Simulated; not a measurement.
# Ru2LiO6Ag3, RPBE: a self-consistent calculation at fixed positions

Program: an electronic-structure code (development build), plane waves with its own PAW datasets. The cell is strained, with displaced atoms. It was generated, and needn't be a real material.

## Input

Lengths are in Å, energies in eV and positions fractional. Keys for the starting density, mixing and convergence are left out.

```yaml
crystal:
  lattice:
    - [2.582579, 4.426981, -0.086572]
    - [2.626217, -4.452219, 0.073451]
    - [1.777868, 0.102731, -6.304929]
  atoms:
    - { symbol: Ru, position: [0.361048, 0.715255, 0.020347] }
    - { symbol: Ru, position: [0.619853, 0.292514, 0.999795] }
    - { symbol: Li, position: [0.028538, 0.993515, 0.998933] }
    - { symbol: O, position: [0.384572, 0.361091, 0.811814] }
    - { symbol: O, position: [0.571327, 0.608836, 0.178326] }
    - { symbol: O, position: [0.700187, 0.094303, 0.821527] }
    - { symbol: O, position: [0.86059, 0.227651, 0.168324] }
    - { symbol: O, position: [0.282815, 0.947328, 0.150428] }
    - { symbol: O, position: [0.083627, 0.734542, 0.844947] }
    - { symbol: Ag, position: [0.792255, 0.160489, 0.501129] }
    - { symbol: Ag, position: [0.204072, 0.921958, 0.486381] }
    - { symbol: Ag, position: [0.474141, 0.447278, 0.506425] }
kpoints:
  mp_grid: { grid: [4, 4, 3], shift: [0.5, 0.5, 0.0] }
magnetization:
  spin_polarized: false
scf:
  occupations: { method: cold, width: 0.02 }
  lower_state_search: "off"
hamiltonian:
  pseudopotentials: { kind: paw }
  xc: rpbe
basis:
  ecutwfc: 420
```

## Result

- Free energy: -38177.2470 eV per cell, -3181.4373 eV per atom (its zero depends on the PAW datasets)
- Energy extrapolated to zero smearing: -38177.2470 eV per cell
- Valence electrons: 128
- k-points at the start of the run: 24
- Spin: not polarised

Electrons near each atom are the smooth valence density's integral over a sphere (radii in Å: Ru 1.40, Li 1.40, O 0.95, Ag 1.40). The spheres may overlap, only waves up to 11 Å⁻¹ are summed, and the values aren't ionic charges.

| Atom | Electrons |
|---|---|
| Ru 1 | 16.24 |
| Ru 2 | 16.45 |
| Li 3 | 4.09 |
| O 4 | 5.70 |
| O 5 | 5.73 |
| O 6 | 5.85 |
| O 7 | 5.65 |
| O 8 | 6.03 |
| O 9 | 5.63 |
| Ag 10 | 18.22 |
| Ag 11 | 18.17 |
| Ag 12 | 18.43 |

Long-wave Fourier components of the smooth valence density, as the integral over the cell of the density times exp(-iG·r), in electrons:

| h k l | d, Å | Re | Im |
|---|---|---|---|
| 0 0 1 | 6.297 | -4.59 | -1.90 |
| 1 -1 0 | 4.437 | -12.4 | -9.22 |
| 0 1 0 | 4.398 | 5.77 | -12.5 |
| 1 0 0 | 4.327 | -24.5 | -3.78 |
| 1 0 1 | 4.084 | -7.86 | 1.24 |
| 0 1 1 | 4.055 | -4.56 | 8.76 |
| 1 -1 1 | 3.690 | -11.7 | 3.83 |
| 1 -1 -1 | 3.568 | -15.6 | 2.04 |
| 0 1 -1 | 3.279 | -11.3 | 11.3 |
| 1 0 -1 | 3.206 | -6.62 | -0.47 |
| 0 0 2 | 3.149 | 46.0 | -2.18 |
| 1 0 2 | 2.924 | -11.8 | 0.85 |
| 0 1 2 | 2.883 | 4.52 | -4.57 |
| 1 -1 2 | 2.612 | -1.16 | -7.38 |

This state isn't known to be the ground state.
